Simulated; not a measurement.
# HgNd, a composed functional: a self-consistent calculation at fixed positions

Program: an electronic-structure code (development build), plane waves with its own PAW datasets. The cell matches entry 1523853 of the Crystallography Open Database, at 1.020 times its volume per atom.

## Input

Lengths are in Å, energies in eV and positions fractional. Keys for the starting density, mixing and convergence are left out.

```yaml
crystal:
  lattice:
    - [3.804126, 0.0, 0.0]
    - [0.0, 3.804126, 0.0]
    - [0.0, 0.0, 3.804126]
  atoms:
    - { symbol: Hg, position: [0.0, 0.0, 0.0] }
    - { symbol: Nd, position: [0.5, 0.5, 0.5] }
kpoints:
  mp_grid: { grid: [5, 5, 5], shift: [0.0, 0.0, 0.0] }
magnetization:
  spin_polarized: false
scf:
  occupations: { method: fermi_dirac }
  lower_state_search: "off"
hamiltonian:
  pseudopotentials: { kind: paw }
  xc: { exchange: { b88: 0.71, pbe: 0.29 }, correlation: lyp }
basis:
  ecutwfc: 420
```

## Result

- Free energy: -21171.2186 eV per cell, -10585.6093 eV per atom (its zero depends on the PAW datasets)
- Energy extrapolated to zero smearing: -21170.9179 eV per cell
- Valence electrons: 34
- k-points at the start of the run: 10
- Spin: not polarised

Electrons near each atom are the smooth valence density's integral over a sphere (radii in Å: Hg 1.40, Nd 1.40). The spheres may overlap, only waves up to 11 Å⁻¹ are summed, and the values aren't ionic charges.

| Atom | Electrons |
|---|---|
| Hg 1 | 18.71 |
| Nd 2 | 11.54 |

Long-wave Fourier components of the smooth valence density, as its integral over the cell times exp(-iG·r), in electrons:

| h k l | d, Å | Re | Im |
|---|---|---|---|
| 0 0 1 | 3.804 | 6.39 | 0.00 |
| 0 1 0 | 3.804 | 6.39 | 0.00 |
| 1 0 0 | 3.804 | 6.39 | 0.00 |
| 0 1 1 | 2.690 | 17.0 | 0.00 |
| 0 1 -1 | 2.690 | 17.0 | 0.00 |
| 1 0 1 | 2.690 | 17.0 | 0.00 |
| 1 0 -1 | 2.690 | 17.0 | 0.00 |
| 1 1 0 | 2.690 | 17.0 | 0.00 |
| 1 -1 0 | 2.690 | 17.0 | 0.00 |
| 1 1 1 | 2.196 | 4.72 | 0.00 |
| 1 1 -1 | 2.196 | 4.72 | 0.00 |
| 1 -1 1 | 2.196 | 4.72 | 0.00 |
| 1 -1 -1 | 2.196 | 4.72 | 0.00 |
| 0 0 2 | 1.902 | 9.84 | 0.00 |

This state isn't known to be the ground state.
